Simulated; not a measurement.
# Lu2Ru4Si4, PBE: a self-consistent calculation at fixed positions

Program: an electronic-structure code (development build), plane waves with its own PAW datasets. The cell is strained, with displaced atoms. It was generated, and needn't be a real material.

## Input

Lengths are in Å, energies in eV and positions fractional. Keys for the starting density, mixing and convergence are left out.

```yaml
crystal:
  lattice:
    - [-1.982428, 1.958553, 4.628576]
    - [4.140836, -0.026492, 0.088876]
    - [1.929444, 6.310108, -4.842536]
  atoms:
    - { symbol: Lu, position: [0.033557, 0.016731, 0.011773] }
    - { symbol: Lu, position: [0.488287, 0.995546, 0.499092] }
    - { symbol: Ru, position: [0.112912, 0.253649, 0.637016] }
    - { symbol: Ru, position: [0.624738, 0.259772, 0.117931] }
    - { symbol: Ru, position: [0.382153, 0.753979, 0.879854] }
    - { symbol: Ru, position: [0.88627, 0.770762, 0.379127] }
    - { symbol: Si, position: [0.426052, 0.285879, 0.875606] }
    - { symbol: Si, position: [0.928134, 0.276348, 0.360679] }
    - { symbol: Si, position: [0.086159, 0.727055, 0.636512] }
    - { symbol: Si, position: [0.582848, 0.741949, 0.145048] }
kpoints:
  mp_grid: { grid: [4, 5, 3], shift: [0.0, 0.5, 0.5] }
magnetization:
  spin_polarized: false
scf:
  occupations: { method: fermi_dirac }
  lower_state_search: "off"
hamiltonian:
  pseudopotentials: { kind: paw }
  xc: pbe
basis:
  ecutwfc: 420
```

## Result

- Free energy: -55514.0908 eV per cell, -5551.4091 eV per atom (its zero depends on the PAW datasets)
- Energy extrapolated to zero smearing: -55513.9614 eV per cell
- Valence electrons: 130
- k-points at the start of the run: 31
- Spin: not polarised

Electrons near each atom are the smooth valence density's integral over a sphere (radii in Å: Lu 1.40, Ru 1.40, Si 1.40). The spheres may overlap, only waves up to 11 Å⁻¹ are summed, and the values aren't ionic charges.

| Atom | Electrons |
|---|---|
| Lu 1 | 22.95 |
| Lu 2 | 22.92 |
| Ru 3 | 16.26 |
| Ru 4 | 16.47 |
| Ru 5 | 16.32 |
| Ru 6 | 16.40 |
| Si 7 | 6.01 |
| Si 8 | 5.28 |
| Si 9 | 5.69 |
| Si 10 | 5.45 |

Long-wave Fourier components of the smooth valence density, as its integral over the cell times exp(-iG·r), in electrons:

| h k l | d, Å | Re | Im |
|---|---|---|---|
| 0 0 1 | 7.714 | 1.35 | -0.98 |
| 1 0 0 | 4.886 | 0.47 | -5.62 |
| 1 0 -1 | 4.719 | -19.0 | -2.00 |
| 0 0 2 | 3.857 | 38.3 | -2.45 |
| 0 1 0 | 3.850 | 38.6 | -1.53 |
| 1 -1 -1 | 3.732 | 38.0 | 0.23 |
| 1 0 1 | 3.714 | 33.3 | -3.68 |
| 0 1 1 | 3.625 | -0.60 | -5.88 |
| 1 -1 0 | 3.605 | 0.17 | -1.77 |
| 1 0 -2 | 3.502 | -3.00 | -0.57 |
| 0 1 -1 | 3.289 | -1.96 | -1.24 |
| 1 -1 -2 | 3.158 | -1.16 | -3.18 |
| 1 -1 1 | 2.939 | -0.52 | -3.38 |
| 0 1 2 | 2.907 | -0.55 | -0.05 |

This state isn't known to be the ground state.
